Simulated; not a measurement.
# F18K5VIr2Na2Mo2, r2SCAN: a self-consistent calculation at fixed positions

Program: an electronic-structure code (development build), plane waves with its own PAW datasets. The cell is a stack of two films. It was generated, and needn't be a real material.

## Input

Lengths are in Å, energies in eV and positions fractional. Keys for the starting density, mixing and convergence are left out.

```yaml
crystal:
  lattice:
    - [5.663074, -0.107132, -0.135461]
    - [0.107132, -5.772736, -0.049577]
    - [-0.300614, 0.11002, 12.479403]
  atoms:
    - { symbol: F, position: [0.342248, 0.153312, 0.055766] }
    - { symbol: F, position: [0.110139, 0.934787, 0.19511] }
    - { symbol: F, position: [0.891213, 0.702379, 0.053154] }
    - { symbol: F, position: [0.64517, 0.441776, 0.222493] }
    - { symbol: F, position: [0.916514, 0.160907, 0.054808] }
    - { symbol: F, position: [0.338616, 0.672223, 0.060371] }
    - { symbol: K, position: [0.618817, 0.437996, 0.06524] }
    - { symbol: V, position: [0.15638, 0.9453, 0.060101] }
    - { symbol: Ir, position: [0.099205, 0.434724, 0.205987] }
    - { symbol: Ir, position: [0.637964, 0.935588, 0.197128] }
    - { symbol: K, position: [0.534174, 0.440762, 0.374734] }
    - { symbol: K, position: [0.035636, 0.927886, 0.714606] }
    - { symbol: K, position: [0.019879, 0.947396, 0.371052] }
    - { symbol: K, position: [0.573702, 0.443228, 0.721591] }
    - { symbol: Na, position: [0.057008, 0.431285, 0.579536] }
    - { symbol: Na, position: [0.501516, 0.916518, 0.904127] }
    - { symbol: F, position: [0.787943, 0.707853, 0.557716] }
    - { symbol: F, position: [0.253559, 0.223945, 0.905678] }
    - { symbol: F, position: [0.065221, 0.42523, 0.355602] }
    - { symbol: F, position: [0.545239, 0.946732, 0.72276] }
    - { symbol: F, position: [0.303123, 0.185288, 0.557319] }
    - { symbol: F, position: [0.780917, 0.674015, 0.895607] }
    - { symbol: F, position: [0.541163, 0.939811, 0.392522] }
    - { symbol: F, position: [0.030099, 0.451935, 0.737905] }
    - { symbol: F, position: [0.784668, 0.170431, 0.564158] }
    - { symbol: F, position: [0.269889, 0.688767, 0.905431] }
    - { symbol: F, position: [0.287367, 0.689624, 0.555013] }
    - { symbol: F, position: [0.805696, 0.185951, 0.913847] }
    - { symbol: Mo, position: [0.516106, 0.941316, 0.544166] }
    - { symbol: Mo, position: [0.041449, 0.424742, 0.888765] }
kpoints:
  mp_grid: { grid: [3, 3, 2], shift: [0.5, 0.5, 0.0] }
magnetization:
  spin_polarized: false
scf:
  occupations: { method: fermi_dirac }
  lower_state_search: "off"
hamiltonian:
  pseudopotentials: { kind: paw }
  xc: r2scan
basis:
  ecutwfc: 500
```

## Result

- Free energy: -62014.0342 eV per cell, -2067.1345 eV per atom (its zero depends on the PAW datasets)
- Energy extrapolated to zero smearing: -62013.4996 eV per cell
- Valence electrons: 264
- k-points at the start of the run: 10
- Spin: not polarised

Electrons near each atom are the smooth valence density's integral over a sphere (radii in Å: F 0.96, K 1.40, V 1.40, Ir 1.40, Na 1.40, Mo 1.40). The spheres may overlap, only waves up to 11 Å⁻¹ are summed, and the values aren't ionic charges.

| Atom | Electrons |
|---|---|
| F 1 | 6.91 |
| F 2 | 6.79 |
| F 3 | 6.74 |
| F 4 | 6.77 |
| F 5 | 6.82 |
| F 6 | 6.82 |
| K 7 | 8.53 |
| V 8 | 14.52 |
| Ir 9 | 15.77 |
| Ir 10 | 15.50 |
| K 11 | 8.06 |
| K 12 | 7.84 |
| K 13 | 7.91 |
| K 14 | 7.84 |
| Na 15 | 8.94 |
| Na 16 | 8.84 |
| F 17 | 6.77 |
| F 18 | 7.00 |
| F 19 | 6.78 |
| F 20 | 6.72 |
| F 21 | 6.85 |
| F 22 | 6.78 |
| F 23 | 6.77 |
| F 24 | 6.83 |
| F 25 | 6.76 |
| F 26 | 6.82 |
| F 27 | 6.78 |
| F 28 | 6.80 |
| Mo 29 | 13.30 |
| Mo 30 | 13.94 |

Long-wave Fourier components of the smooth valence density, as its integral over the cell times exp(-iG·r), in electrons:

| h k l | d, Å | Re | Im |
|---|---|---|---|
| 0 0 1 | 12.467 | 26.1 | -7.11 |
| 0 0 2 | 6.234 | 19.3 | -22.2 |
| 0 1 0 | 5.769 | 5.44 | 2.08 |
| 1 0 0 | 5.655 | 9.15 | -6.50 |
| 0 1 -1 | 5.268 | -3.34 | 3.91 |
| 1 0 -1 | 5.245 | 15.0 | -7.63 |
| 0 1 1 | 5.204 | -3.00 | -5.18 |
| 1 0 1 | 5.061 | 15.4 | -8.30 |
| 1 0 -2 | 4.291 | -6.84 | -11.0 |
| 0 1 -2 | 4.268 | 10.7 | 16.2 |
| 0 1 2 | 4.201 | 19.2 | -8.04 |
| 0 0 3 | 4.156 | -11.0 | 25.7 |
| 1 1 0 | 4.115 | -30.6 | -11.3 |
| 1 0 2 | 4.093 | -8.38 | -10.6 |

This state isn't known to be the ground state.
